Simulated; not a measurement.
# YP, PBE: a self-consistent calculation at fixed positions

Program: an electronic-structure code (development build), plane waves with its own PAW datasets. The cell is a known structure type with other elements put in, then strained and with its atoms displaced. It was generated, and needn't be a real material.

## Input

Lengths are in Å, energies in eV and positions fractional. Keys for the starting density, mixing and convergence are left out.

```yaml
crystal:
  lattice:
    - [-0.033672, 2.812381, 2.850335]
    - [2.665232, -0.013821, 2.830484]
    - [2.678406, 2.805705, -0.026996]
  atoms:
    - { symbol: "Y", position: [0.004974, 0.977787, 0.017176] }
    - { symbol: P, position: [0.484223, 0.516112, 0.494144] }
kpoints:
  mp_grid: { grid: [6, 6, 6], shift: [0.0, 0.5, 0.0] }
magnetization:
  spin_polarized: false
scf:
  occupations: { method: fermi_dirac }
  lower_state_search: "off"
hamiltonian:
  pseudopotentials: { kind: paw }
  xc: pbe
basis:
  ecutwfc: 420
```

## Result

- Free energy: -4607.5384 eV per cell, -2303.7692 eV per atom (its zero depends on the PAW datasets)
- Energy extrapolated to zero smearing: -4607.5348 eV per cell
- Valence electrons: 16
- k-points at the start of the run: 108
- Spin: not polarised

Electrons near each atom are the smooth valence density's integral over a sphere (radii in Å: Y 1.40, P 1.39). The spheres may overlap, only waves up to 11 Å⁻¹ are summed, and the values aren't ionic charges.

| Atom | Electrons |
|---|---|
| Y 1 | 8.97 |
| P 2 | 4.71 |

Long-wave Fourier components of the smooth valence density, as its integral over the cell times exp(-iG·r), in electrons:

| h k l | d, Å | Re | Im |
|---|---|---|---|
| 1 0 0 | 3.238 | 3.54 | -0.41 |
| 0 0 1 | 3.227 | 3.49 | -0.70 |
| 0 1 0 | 3.206 | 3.47 | 1.02 |
| 1 1 1 | 3.185 | 3.50 | -0.07 |
| 1 1 0 | 2.854 | 6.60 | 0.52 |
| 1 0 1 | 2.816 | 6.40 | -0.43 |
| 0 1 1 | 2.688 | 5.92 | 0.04 |
| 0 1 -1 | 2.007 | 3.09 | 0.65 |
| 2 1 1 | 2.002 | 3.15 | -0.04 |
| 1 0 -1 | 1.974 | 2.99 | 0.23 |
| 1 -1 0 | 1.952 | 2.86 | -0.41 |
| 1 2 1 | 1.940 | 2.85 | 0.35 |
| 1 1 2 | 1.937 | 2.82 | -0.27 |
| 2 1 0 | 1.717 | 2.06 | 0.15 |

This state isn't known to be the ground state.
